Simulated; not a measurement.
# HoOH2F5, PBE: a self-consistent calculation at fixed positions

Program: an electronic-structure code (development build), plane waves with its own PAW datasets. The system is an isolated atom, molecule or cluster in a periodic box.

## Input

Lengths are in Å, energies in eV and positions fractional. Keys for the starting density, mixing and convergence are left out.

```yaml
crystal:
  lattice:
    - [14.679919, 0.0, 0.0]
    - [0.0, 14.679919, 0.0]
    - [0.0, 0.0, 14.679919]
  atoms:
    - { symbol: Ho, position: [0.5, 0.5, 0.5] }
    - { symbol: O, position: [0.672329035, 0.5, 0.5] }
    - { symbol: H, position: [0.71197503, 0.5, 0.552861327] }
    - { symbol: H, position: [0.71197503, 0.5, 0.447138673] }
    - { symbol: F, position: [0.5, 0.674422372, 0.5] }
    - { symbol: F, position: [0.325577628, 0.5, 0.5] }
    - { symbol: F, position: [0.5, 0.325577628, 0.5] }
    - { symbol: F, position: [0.5, 0.5, 0.674422372] }
    - { symbol: F, position: [0.5, 0.5, 0.325577628] }
kpoints:
  mp_grid: { grid: [1, 1, 1], shift: [0.0, 0.0, 0.0] }
magnetization:
  spin_polarized: false
scf:
  occupations: { method: fermi_dirac, width: 0.0391 }
  lower_state_search: "off"
hamiltonian:
  pseudopotentials: { kind: paw }
  xc: pbe
basis:
  ecutwfc: 420
```

## Result

- Free energy: -15953.1479 eV per cell, -1772.5720 eV per atom (its zero depends on the PAW datasets)
- Energy extrapolated to zero smearing: -15952.9694 eV per cell
- Valence electrons: 64
- k-points at the start of the run: 1
- Spin: not polarised

Electrons near each atom are the smooth valence density's integral over a sphere (radii in Å: Ho 1.40, O 0.95, H 0.66, F 0.96). The spheres may overlap, only waves up to 11 Å⁻¹ are summed, and the values aren't ionic charges.

| Atom | Electrons |
|---|---|
| Ho 1 | 18.44 |
| O 2 | 5.98 |
| H 3 | 1.02 |
| H 4 | 1.02 |
| F 5 | 6.46 |
| F 6 | 6.45 |
| F 7 | 6.46 |
| F 8 | 6.46 |
| F 9 | 6.46 |

Long-wave Fourier components of the smooth valence density, as its integral over the cell times exp(-iG·r), in electrons:

| h k l | d, Å | Re | Im |
|---|---|---|---|
| 0 0 1 | 14.680 | -55.1 | 0.00 |
| 0 1 0 | 14.680 | -55.2 | 0.00 |
| 1 0 0 | 14.680 | -54.7 | 0.52 |
| 0 1 1 | 10.380 | 46.6 | 0.00 |
| 0 1 -1 | 10.380 | 46.6 | 0.00 |
| 1 0 1 | 10.380 | 46.2 | -0.44 |
| 1 0 -1 | 10.380 | 46.2 | -0.44 |
| 1 1 0 | 10.380 | 46.2 | -0.49 |
| 1 -1 0 | 10.380 | 46.2 | -0.49 |
| 1 1 1 | 8.476 | -37.8 | 0.41 |
| 1 1 -1 | 8.476 | -37.8 | 0.41 |
| 1 -1 1 | 8.476 | -37.8 | 0.41 |
| 1 -1 -1 | 8.476 | -37.8 | 0.41 |
| 0 0 2 | 7.340 | 38.1 | 0.00 |

This state isn't known to be the ground state.
